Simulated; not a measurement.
# Rh2Sn8Li2, a composed functional: a self-consistent calculation at fixed positions

Program: an electronic-structure code (development build), plane waves with its own PAW datasets. The cell is a known structure type with other elements put in, at an estimated volume. It was generated, and needn't be a real material.

## Input

Lengths are in Å, energies in eV and positions fractional. Keys for the starting density, mixing and convergence are left out.

```yaml
crystal:
  lattice:
    - [0.0, 6.532815, 0.0]
    - [6.532815, 0.0, 0.0]
    - [3.266407, 3.266407, -5.617104]
  atoms:
    - { symbol: Rh, position: [0.25, 0.25, 0.5] }
    - { symbol: Rh, position: [0.75, 0.75, 0.5] }
    - { symbol: Sn, position: [0.70742, 0.5237, 0.26888] }
    - { symbol: Sn, position: [0.5237, 0.0237, 0.26888] }
    - { symbol: Sn, position: [0.0237, 0.20742, 0.26888] }
    - { symbol: Sn, position: [0.20742, 0.70742, 0.26888] }
    - { symbol: Sn, position: [0.79258, 0.29258, 0.73112] }
    - { symbol: Sn, position: [0.9763, 0.79258, 0.73112] }
    - { symbol: Sn, position: [0.4763, 0.9763, 0.73112] }
    - { symbol: Sn, position: [0.29258, 0.4763, 0.73112] }
    - { symbol: Li, position: [0.0, 0.0, 0.0] }
    - { symbol: Li, position: [0.5, 0.5, 0.0] }
kpoints:
  mp_grid: { grid: [3, 3, 3], shift: [0.0, 0.0, 0.5] }
magnetization:
  spin_polarized: false
scf:
  occupations: { method: cold, width: 0.0358 }
  lower_state_search: "off"
hamiltonian:
  pseudopotentials: { kind: paw }
  xc:
    exchange: { pbe: { weight: 1.0, kappa: 0.574, mu: 0.213 } }
    correlation: pbesol
basis:
  ecutwfc: 420
```

## Result

- Free energy: -61392.6212 eV per cell, -5116.0518 eV per atom (its zero depends on the PAW datasets)
- Energy extrapolated to zero smearing: -61392.6210 eV per cell
- Valence electrons: 152
- k-points at the start of the run: 6
- Spin: not polarised

Electrons near each atom are the smooth valence density's integral over a sphere (radii in Å: Rh 1.40, Sn 1.40, Li 1.40). The spheres may overlap, only waves up to 11 Å⁻¹ are summed, and the values aren't ionic charges.

| Atom | Electrons |
|---|---|
| Rh 1 | 16.38 |
| Rh 2 | 16.38 |
| Sn 3 | 12.34 |
| Sn 4 | 12.34 |
| Sn 5 | 12.34 |
| Sn 6 | 12.34 |
| Sn 7 | 12.34 |
| Sn 8 | 12.34 |
| Sn 9 | 12.34 |
| Sn 10 | 12.34 |
| Li 11 | 2.90 |
| Li 12 | 2.90 |

Long-wave Fourier components of the smooth valence density, as its integral over the cell times exp(-iG·r), in electrons:

| h k l | d, Å | Re | Im |
|---|---|---|---|
| 0 0 1 | 5.617 | -35.7 | 0.00 |
| 1 1 1 | 4.619 | 6.66 | 0.00 |
| 1 -1 0 | 4.619 | 6.66 | 0.00 |
| 1 1 0 | 3.568 | -17.7 | 0.00 |
| 1 1 2 | 3.568 | -17.7 | 0.00 |
| 1 -1 1 | 3.568 | -17.7 | 0.00 |
| 1 -1 -1 | 3.568 | -17.7 | 0.00 |
| 0 2 1 | 3.266 | -1.26 | 0.00 |
| 2 0 1 | 3.266 | -1.26 | 0.00 |
| 1 2 1 | 2.828 | 31.5 | 0.00 |
| 1 2 2 | 2.828 | 31.5 | 0.00 |
| 1 -2 0 | 2.828 | -31.5 | 0.00 |
| 1 -2 -1 | 2.828 | -31.5 | 0.00 |
| 2 1 1 | 2.828 | -31.5 | 0.00 |

This state isn't known to be the ground state.
